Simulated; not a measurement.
# Ti4Re2Si4, a composed functional: a self-consistent calculation at fixed positions

Program: an electronic-structure code (development build), plane waves with its own PAW datasets. The cell is a known structure type with other elements put in, then strained and with its atoms displaced. It was generated, and needn't be a real material.

## Input

Lengths are in Å, energies in eV and positions fractional. Keys for the starting density, mixing and convergence are left out.

```yaml
crystal:
  lattice:
    - [6.536609, -0.077235, -0.0043]
    - [-0.077235, 6.468802, 0.050415]
    - [-0.002325, 0.027259, 3.549761]
  atoms:
    - { symbol: Ti, position: [0.181371, 0.667199, 0.509625] }
    - { symbol: Ti, position: [0.310936, 0.170006, 0.495684] }
    - { symbol: Ti, position: [0.831837, 0.309032, 0.485712] }
    - { symbol: Ti, position: [0.689554, 0.82826, 0.4772] }
    - { symbol: Re, position: [0.990233, 0.982647, 0.028409] }
    - { symbol: Re, position: [0.487243, 0.508689, 0.987932] }
    - { symbol: Si, position: [0.387803, 0.885044, 0.006529] }
    - { symbol: Si, position: [0.134358, 0.3901, 0.977373] }
    - { symbol: Si, position: [0.59279, 0.121594, 0.001268] }
    - { symbol: Si, position: [0.889206, 0.597014, 0.996279] }
kpoints:
  mp_grid: { grid: [3, 3, 5], shift: [0.5, 0.5, 0.0] }
magnetization:
  spin_polarized: false
scf:
  occupations: { method: cold, width: 0.0198 }
  lower_state_search: "off"
hamiltonian:
  pseudopotentials: { kind: paw }
  xc: { exchange: r2scan, correlation: pbesol }
basis:
  ecutwfc: 500
```

## Result

- Free energy: -34388.5549 eV per cell, -3438.8555 eV per atom (its zero depends on the PAW datasets)
- Energy extrapolated to zero smearing: -34388.5550 eV per cell
- Valence electrons: 94
- k-points at the start of the run: 23
- Spin: not polarised

Electrons near each atom are the smooth valence density's integral over a sphere (radii in Å: Ti 1.40, Re 1.40, Si 1.40). The spheres may overlap, only waves up to 11 Å⁻¹ are summed, and the values aren't ionic charges.

| Atom | Electrons |
|---|---|
| Ti 1 | 11.08 |
| Ti 2 | 11.04 |
| Ti 3 | 10.94 |
| Ti 4 | 10.97 |
| Re 5 | 13.55 |
| Re 6 | 13.64 |
| Si 7 | 4.16 |
| Si 8 | 4.19 |
| Si 9 | 4.11 |
| Si 10 | 4.05 |

Long-wave Fourier components of the smooth valence density, as its integral over the cell times exp(-iG·r), in electrons:

| h k l | d, Å | Re | Im |
|---|---|---|---|
| 1 0 0 | 6.535 | 1.26 | -1.29 |
| 0 1 0 | 6.467 | 0.56 | 1.22 |
| 1 -1 0 | 4.652 | 10.8 | 2.84 |
| 1 1 0 | 4.543 | 9.87 | 2.70 |
| 0 0 1 | 3.549 | -7.15 | -2.48 |
| 2 0 0 | 3.268 | -1.56 | 3.50 |
| 0 2 0 | 3.233 | 0.62 | -0.54 |
| 0 1 1 | 3.132 | -0.97 | -1.20 |
| 1 0 -1 | 3.120 | -3.70 | 1.60 |
| 1 0 1 | 3.118 | 0.48 | -1.70 |
| 0 1 -1 | 3.091 | -0.96 | 4.78 |
| 2 -1 0 | 2.945 | -17.2 | -0.37 |
| 1 -2 0 | 2.926 | 17.3 | -4.08 |
| 2 1 0 | 2.889 | 15.3 | 0.92 |

This state isn't known to be the ground state.
